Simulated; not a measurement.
# Al6Zr2, PBE: a self-consistent calculation at fixed positions

Program: an electronic-structure code (development build), plane waves with its own PAW datasets. The cell matches entry 2100751 of the Crystallography Open Database, at 0.988 times its volume per atom.

## Input

Lengths are in Å, energies in eV and positions fractional. Keys for the starting density, mixing and convergence are left out.

```yaml
crystal:
  lattice:
    - [0.0, 3.983617, 0.0]
    - [3.983617, 0.0, 0.0]
    - [1.991809, 1.991809, -8.607613]
  atoms:
    - { symbol: Al, position: [0.5, 0.0, 0.0] }
    - { symbol: Al, position: [0.0, 0.5, 0.0] }
    - { symbol: Al, position: [0.75, 0.25, 0.5] }
    - { symbol: Al, position: [0.25, 0.75, 0.5] }
    - { symbol: Al, position: [0.37498, 0.37498, 0.25004] }
    - { symbol: Al, position: [0.62502, 0.62502, 0.74996] }
    - { symbol: Zr, position: [0.11886, 0.11886, 0.76228] }
    - { symbol: Zr, position: [0.88114, 0.88114, 0.23772] }
kpoints:
  mp_grid: { grid: [5, 5, 2], shift: [0.5, 0.5, 0.5] }
magnetization:
  spin_polarized: false
scf:
  occupations: { method: fermi_dirac }
  lower_state_search: "off"
hamiltonian:
  pseudopotentials: { kind: paw }
  xc: pbe
basis:
  ecutwfc: 420
```

## Result

- Free energy: -11596.6067 eV per cell, -1449.5758 eV per atom (its zero depends on the PAW datasets)
- Energy extrapolated to zero smearing: -11596.5703 eV per cell
- Valence electrons: 42
- k-points at the start of the run: 15
- Spin: not polarised

Electrons near each atom are the smooth valence density's integral over a sphere (radii in Å: Al 1.40, Zr 1.40). The spheres may overlap, only waves up to 11 Å⁻¹ are summed, and the values aren't ionic charges.

| Atom | Electrons |
|---|---|
| Al 1 | 2.29 |
| Al 2 | 2.29 |
| Al 3 | 2.16 |
| Al 4 | 2.16 |
| Al 5 | 2.25 |
| Al 6 | 2.25 |
| Zr 7 | 10.24 |
| Zr 8 | 10.24 |

Long-wave Fourier components of the smooth valence density, as its integral over the cell times exp(-iG·r), in electrons:

| h k l | d, Å | Re | Im |
|---|---|---|---|
| 0 0 1 | 8.608 | 1.67 | 0.00 |
| 0 0 2 | 4.304 | -13.7 | 0.00 |
| 0 1 1 | 3.881 | 9.70 | 0.00 |
| 1 0 1 | 3.881 | 9.70 | 0.00 |
| 0 1 0 | 3.881 | 9.69 | 0.00 |
| 1 0 0 | 3.881 | 9.69 | 0.00 |
| 0 1 2 | 3.272 | -7.09 | 0.00 |
| 1 0 2 | 3.272 | -7.09 | 0.00 |
| 0 1 -1 | 3.272 | -7.09 | 0.00 |
| 1 0 -1 | 3.272 | -7.09 | 0.00 |
| 0 0 3 | 2.869 | -2.61 | 0.00 |
| 1 1 1 | 2.817 | 10.1 | 0.00 |
| 1 -1 0 | 2.817 | 10.1 | 0.00 |
| 1 1 0 | 2.677 | 0.74 | 0.00 |

This state isn't known to be the ground state.
